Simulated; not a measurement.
# Te2Dy6Co, a composed functional: a self-consistent calculation at fixed positions

Program: an electronic-structure code (development build), plane waves with its own PAW datasets. The cell is a known structure type with other elements put in, then strained and with its atoms displaced. It was generated, and needn't be a real material.

## Input

Lengths are in Å, energies in eV and positions fractional. Keys for the starting density, mixing and convergence are left out.

```yaml
crystal:
  lattice:
    - [8.246448, 0.038454, -0.006274]
    - [-4.089922, 6.960605, 0.013519]
    - [-0.003055, 0.005838, 4.030361]
  atoms:
    - { symbol: Te, position: [0.299361, 0.630901, 0.93593] }
    - { symbol: Te, position: [0.640829, 0.336772, 0.949784] }
    - { symbol: Dy, position: [0.581361, 0.012045, 0.466404] }
    - { symbol: Dy, position: [0.399883, 0.41794, 0.462267] }
    - { symbol: Dy, position: [0.996134, 0.580414, 0.55715] }
    - { symbol: Co, position: [0.996573, 0.991475, 0.506591] }
    - { symbol: Dy, position: [0.190938, 0.98066, 0.96934] }
    - { symbol: Dy, position: [0.768361, 0.763896, 0.007487] }
    - { symbol: Dy, position: [0.017492, 0.283005, 0.036434] }
kpoints:
  mp_grid: { grid: [3, 3, 5], shift: [0.0, 0.5, 0.0] }
magnetization:
  spin_polarized: false
scf:
  occupations: { method: fermi_dirac, width: 0.0806 }
  lower_state_search: "off"
hamiltonian:
  pseudopotentials: { kind: paw }
  xc: { exchange: rpw86, correlation: lyp }
basis:
  ecutwfc: 420
```

## Result

- Free energy: -83162.2345 eV per cell, -9240.2483 eV per atom (its zero depends on the PAW datasets)
- Energy extrapolated to zero smearing: -83161.4573 eV per cell
- Valence electrons: 169
- k-points at the start of the run: 23
- Spin: not polarised

Electrons near each atom are the smooth valence density's integral over a sphere (radii in Å: Te 1.40, Dy 1.40, Co 1.39). The spheres may overlap, only waves up to 11 Å⁻¹ are summed, and the values aren't ionic charges.

| Atom | Electrons |
|---|---|
| Te 1 | 14.49 |
| Te 2 | 14.37 |
| Dy 3 | 17.91 |
| Dy 4 | 18.02 |
| Dy 5 | 18.09 |
| Co 6 | 16.70 |
| Dy 7 | 18.13 |
| Dy 8 | 18.05 |
| Dy 9 | 18.14 |

Long-wave Fourier components of the smooth valence density, as its integral over the cell times exp(-iG·r), in electrons:

| h k l | d, Å | Re | Im |
|---|---|---|---|
| 1 0 0 | 7.129 | 17.1 | -4.47 |
| 1 -1 0 | 7.071 | 11.1 | -1.04 |
| 0 1 0 | 6.980 | 1.20 | 0.09 |
| 2 -1 0 | 4.123 | 11.8 | -3.02 |
| 1 1 0 | 4.069 | 4.37 | 12.3 |
| 1 -2 0 | 4.036 | 5.20 | -12.0 |
| 0 0 1 | 4.030 | 8.47 | 6.23 |
| 2 0 0 | 3.565 | 18.3 | -11.1 |
| 2 -2 0 | 3.535 | 17.2 | -8.92 |
| 1 0 1 | 3.509 | 10.5 | 3.88 |
| 1 0 -1 | 3.508 | 3.37 | -6.35 |
| 1 -1 -1 | 3.506 | -4.93 | 5.76 |
| 1 -1 1 | 3.497 | 13.7 | -8.62 |
| 0 1 1 | 3.495 | -11.2 | -3.68 |

This state isn't known to be the ground state.
